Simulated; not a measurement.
# Mn2Cl4, r2SCAN: a self-consistent calculation at fixed positions

Program: an electronic-structure code (development build), plane waves with its own PAW datasets. The cell is a known structure type with other elements put in, at an estimated volume. It was generated, and needn't be a real material.

## Input

Lengths are in Å, energies in eV and positions fractional. Keys for the starting density, mixing and convergence are left out.

```yaml
crystal:
  lattice:
    - [5.984775, 0.0, 0.0]
    - [0.0, 5.984775, 0.0]
    - [0.0, 0.0, 4.06472]
  atoms:
    - { symbol: Mn, position: [0.0, 0.0, 0.0] }
    - { symbol: Mn, position: [0.5, 0.5, 0.5] }
    - { symbol: Cl, position: [0.305, 0.305, 0.0] }
    - { symbol: Cl, position: [0.195, 0.805, 0.5] }
    - { symbol: Cl, position: [0.695, 0.695, 0.0] }
    - { symbol: Cl, position: [0.805, 0.195, 0.5] }
kpoints:
  mp_grid: { grid: [3, 3, 5], shift: [0.0, 0.0, 0.5] }
magnetization:
  spin_polarized: false
scf:
  occupations: { method: fermi_dirac }
  lower_state_search: "off"
hamiltonian:
  pseudopotentials: { kind: paw }
  xc: r2scan
basis:
  ecutwfc: 500
```

## Result

- Free energy: -12143.3419 eV per cell, -2023.8903 eV per atom (its zero depends on the PAW datasets)
- Energy extrapolated to zero smearing: -12143.1520 eV per cell
- Valence electrons: 58
- k-points at the start of the run: 9
- Spin: not polarised

Electrons near each atom are the smooth valence density's integral over a sphere (radii in Å: Mn 1.40, Cl 1.28). The spheres may overlap, only waves up to 11 Å⁻¹ are summed, and the values aren't ionic charges.

| Atom | Electrons |
|---|---|
| Mn 1 | 13.81 |
| Mn 2 | 13.81 |
| Cl 3 | 6.18 |
| Cl 4 | 6.18 |
| Cl 5 | 6.18 |
| Cl 6 | 6.18 |

Long-wave Fourier components of the smooth valence density, as its integral over the cell times exp(-iG·r), in electrons:

| h k l | d, Å | Re | Im |
|---|---|---|---|
| 1 1 0 | 4.232 | 26.3 | 0.00 |
| 1 -1 0 | 4.232 | 26.3 | 0.00 |
| 0 1 1 | 3.362 | 16.4 | 0.00 |
| 0 1 -1 | 3.362 | 16.4 | 0.00 |
| 1 0 1 | 3.362 | 16.4 | 0.00 |
| 1 0 -1 | 3.362 | 16.4 | 0.00 |
| 0 2 0 | 2.992 | 10.0 | 0.00 |
| 2 0 0 | 2.992 | 10.0 | 0.00 |
| 1 1 1 | 2.932 | -11.9 | 0.00 |
| 1 1 -1 | 2.932 | -11.9 | 0.00 |
| 1 -1 1 | 2.932 | 11.9 | 0.00 |
| 1 -1 -1 | 2.932 | 11.9 | 0.00 |
| 1 2 0 | 2.676 | 6.96 | 0.00 |
| 1 -2 0 | 2.676 | -6.96 | 0.00 |

This state isn't known to be the ground state.
